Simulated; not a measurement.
# PbPd3, a composed functional: a self-consistent calculation at fixed positions

Program: an electronic-structure code (development build), plane waves with its own PAW datasets. The cell matches entry 1538795 of the Crystallography Open Database, at 1.024 times its volume per atom.

## Input

Lengths are in Å, energies in eV and positions fractional. Keys for the starting density, mixing and convergence are left out.

```yaml
crystal:
  lattice:
    - [4.04467353, 0.0, 0.0]
    - [0.0, 4.04467353, 0.0]
    - [0.0, 0.0, 4.04467353]
  atoms:
    - { symbol: Pb, position: [0.0, 0.0, 0.0] }
    - { symbol: Pd, position: [0.0, 0.5, 0.5] }
    - { symbol: Pd, position: [0.5, 0.0, 0.5] }
    - { symbol: Pd, position: [0.5, 0.5, 0.0] }
kpoints:
  mp_grid: { grid: [5, 5, 5], shift: [0.0, 0.0, 0.0] }
magnetization:
  spin_polarized: false
scf:
  occupations: { method: fermi_dirac }
  lower_state_search: "off"
hamiltonian:
  pseudopotentials: { kind: paw }
  xc: { exchange: rpw86, correlation: lyp }
basis:
  ecutwfc: 420
```

## Result

- Free energy: -33019.6894 eV per cell, -8254.9223 eV per atom (its zero depends on the PAW datasets)
- Energy extrapolated to zero smearing: -33019.6670 eV per cell
- Valence electrons: 68
- k-points at the start of the run: 10
- Spin: not polarised

Electrons near each atom are the smooth valence density's integral over a sphere (radii in Å: Pb 1.40, Pd 1.40). The spheres may overlap, only waves up to 11 Å⁻¹ are summed, and the values aren't ionic charges.

| Atom | Electrons |
|---|---|
| Pb 1 | 12.23 |
| Pd 2 | 17.40 |
| Pd 3 | 17.40 |
| Pd 4 | 17.40 |

Long-wave Fourier components of the smooth valence density, as its integral over the cell times exp(-iG·r), in electrons:

| h k l | d, Å | Re | Im |
|---|---|---|---|
| 0 0 1 | 4.045 | -4.49 | 0.00 |
| 0 1 0 | 4.045 | -4.49 | 0.00 |
| 1 0 0 | 4.045 | -4.49 | 0.00 |
| 0 1 1 | 2.860 | -4.14 | 0.00 |
| 0 1 -1 | 2.860 | -4.14 | 0.00 |
| 1 0 1 | 2.860 | -4.14 | 0.00 |
| 1 0 -1 | 2.860 | -4.14 | 0.00 |
| 1 1 0 | 2.860 | -4.14 | 0.00 |
| 1 -1 0 | 2.860 | -4.14 | 0.00 |
| 1 1 1 | 2.335 | 32.9 | 0.00 |
| 1 1 -1 | 2.335 | 32.9 | 0.00 |
| 1 -1 1 | 2.335 | 32.9 | 0.00 |
| 1 -1 -1 | 2.335 | 32.9 | 0.00 |
| 0 0 2 | 2.022 | 27.0 | 0.00 |

This state isn't known to be the ground state.
